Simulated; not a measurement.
# Ba2CaOsO6, a composed functional: a self-consistent calculation at fixed positions

Program: an electronic-structure code (development build), plane waves with its own PAW datasets. The cell is strained, with displaced atoms. It was generated, and needn't be a real material.

## Input

Lengths are in Å, energies in eV and positions fractional. Keys for the starting density, mixing and convergence are left out.

```yaml
crystal:
  lattice:
    - [0.066881, 4.229837, 4.272967]
    - [4.287236, 0.046783, 4.293065]
    - [4.29816, 4.260858, 0.035859]
  atoms:
    - { symbol: Ba, position: [0.21502, 0.268336, 0.222546] }
    - { symbol: Ba, position: [0.716096, 0.793467, 0.774532] }
    - { symbol: Ca, position: [0.477694, 0.541469, 0.510688] }
    - { symbol: Os, position: [0.966618, 0.001439, 0.995507] }
    - { symbol: O, position: [0.802049, 0.24253, 0.177295] }
    - { symbol: O, position: [0.268621, 0.757291, 0.197381] }
    - { symbol: O, position: [0.222153, 0.778898, 0.763676] }
    - { symbol: O, position: [0.80754, 0.266777, 0.704787] }
    - { symbol: O, position: [0.204446, 0.233609, 0.783829] }
    - { symbol: O, position: [0.820677, 0.709916, 0.221999] }
kpoints:
  mp_grid: { grid: [2, 2, 2], shift: [0, 0, 0] }
magnetization:
  spin_polarized: false
scf:
  occupations: { method: cold, width: 0.2206 }
hamiltonian:
  pseudopotentials: { kind: paw }
  xc:
    exchange: hjs_pbesol
    correlation: pbesol
    exx: { coeff: 0.184, omega: 0.216 }
basis:
  ecutwfc: 420
```

## Result

The hybrid ran on the mesh above. Its free energy and density were then corrected to a 4×4×4 mesh, by adding the change that a PBEsol run showed between the two meshes.

- Free energy: -28221.0068 eV per cell, -2822.1007 eV per atom (its zero depends on the PAW datasets)
- Valence electrons: 82
- k-points at the start of the run: 8
- Spin: not polarised

Electrons near each atom are the smooth valence density's integral over a sphere (radii in Å: Ba 1.40, Ca 1.40, Os 1.40, O 0.95). The spheres may overlap, only waves up to 11 Å⁻¹ are summed, and the values aren't ionic charges.

| Atom | Electrons |
|---|---|
| Ba 1 | 7.37 |
| Ba 2 | 7.35 |
| Ca 3 | 8.81 |
| Os 4 | 15.53 |
| O 5 | 5.69 |
| O 6 | 5.62 |
| O 7 | 5.72 |
| O 8 | 5.68 |
| O 9 | 5.65 |
| O 10 | 5.72 |

Long-wave Fourier components of the smooth valence density, as its integral over the cell times exp(-iG·r), in electrons:

| h k l | d, Å | Re | Im |
|---|---|---|---|
| 1 1 1 | 4.963 | 5.87 | 4.20 |
| 0 0 1 | 4.908 | 12.0 | 1.52 |
| 0 1 0 | 4.891 | 5.99 | 1.48 |
| 1 0 0 | 4.860 | 12.4 | 0.43 |
| 1 1 0 | 4.265 | 17.5 | -4.57 |
| 0 1 1 | 4.258 | 18.5 | 2.85 |
| 1 0 1 | 4.221 | 17.8 | 0.20 |
| 1 2 1 | 3.033 | 11.7 | -4.47 |
| 1 1 2 | 3.026 | 12.7 | -2.89 |
| 2 1 1 | 3.006 | 12.4 | 6.89 |
| 0 1 -1 | 2.995 | 12.3 | -3.37 |
| 1 0 -1 | 2.994 | 13.1 | 1.99 |
| 1 -1 0 | 2.971 | 10.5 | 6.24 |
| 1 2 2 | 2.589 | 1.79 | 3.32 |

This state isn't known to be the ground state.
